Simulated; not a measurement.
# Sb2Au2Eu2As, PBE: a self-consistent calculation at fixed positions

Program: an electronic-structure code (development build), plane waves with its own PAW datasets. The cell is a crystal's, with a point defect. It was generated, and needn't be a real material.

## Input

Lengths are in Å, energies in eV and positions fractional. Keys for the starting density, mixing and convergence are left out.

```yaml
crystal:
  lattice:
    - [2.495318, 4.271813, 0.004135]
    - [-2.386211, 4.20882, -0.019188]
    - [0.042391, -0.015796, 8.983348]
  atoms:
    - { symbol: Sb, position: [0.345853, 0.294065, 0.238854] }
    - { symbol: Sb, position: [0.688054, 0.634379, 0.743194] }
    - { symbol: Au, position: [0.346802, 0.307509, 0.757474] }
    - { symbol: Au, position: [0.691234, 0.673739, 0.235443] }
    - { symbol: Eu, position: [0.017768, 0.014748, 0.99748] }
    - { symbol: Eu, position: [0.046075, 0.985896, 0.51465] }
    - { symbol: As, position: [0.231633, 0.400875, 0.507947] }
kpoints:
  mp_grid: { grid: [4, 4, 2], shift: [0.0, 0.0, 0.5] }
magnetization:
  spin_polarized: false
scf:
  occupations: { method: fermi_dirac }
  lower_state_search: "off"
hamiltonian:
  pseudopotentials: { kind: paw }
  xc: pbe
basis:
  ecutwfc: 420
```

## Result

- Free energy: -61645.7511 eV per cell, -8806.5359 eV per atom (its zero depends on the PAW datasets)
- Energy extrapolated to zero smearing: -61644.8808 eV per cell
- Valence electrons: 117
- k-points at the start of the run: 16
- Spin: not polarised

Electrons near each atom are the smooth valence density's integral over a sphere (radii in Å: Sb 1.40, Au 1.40, Eu 1.40, As 1.40). The spheres may overlap, only waves up to 11 Å⁻¹ are summed, and the values aren't ionic charges.

| Atom | Electrons |
|---|---|
| Sb 1 | 13.22 |
| Sb 2 | 13.11 |
| Au 3 | 17.99 |
| Au 4 | 17.83 |
| Eu 5 | 14.63 |
| Eu 6 | 14.95 |
| As 7 | 14.69 |

Long-wave Fourier components of the smooth valence density, as its integral over the cell times exp(-iG·r), in electrons:

| h k l | d, Å | Re | Im |
|---|---|---|---|
| 0 0 1 | 8.983 | -11.3 | 2.49 |
| 0 0 2 | 4.492 | -15.3 | -7.09 |
| 1 0 0 | 4.277 | 1.04 | -14.1 |
| 1 1 0 | 4.239 | -14.3 | 3.53 |
| 0 1 0 | 4.183 | -7.94 | -10.1 |
| 1 0 1 | 3.872 | 4.85 | 13.5 |
| 1 0 -1 | 3.852 | -8.99 | 12.9 |
| 1 1 -1 | 3.839 | 10.8 | -12.3 |
| 1 1 1 | 3.828 | 1.75 | -3.77 |
| 0 1 -1 | 3.807 | 1.00 | 5.92 |
| 0 1 1 | 3.778 | 16.2 | 2.19 |
| 1 0 2 | 3.108 | 41.3 | -16.7 |
| 1 1 -2 | 3.089 | 38.3 | 2.67 |
| 1 0 -2 | 3.087 | 38.8 | -15.9 |

This state isn't known to be the ground state.
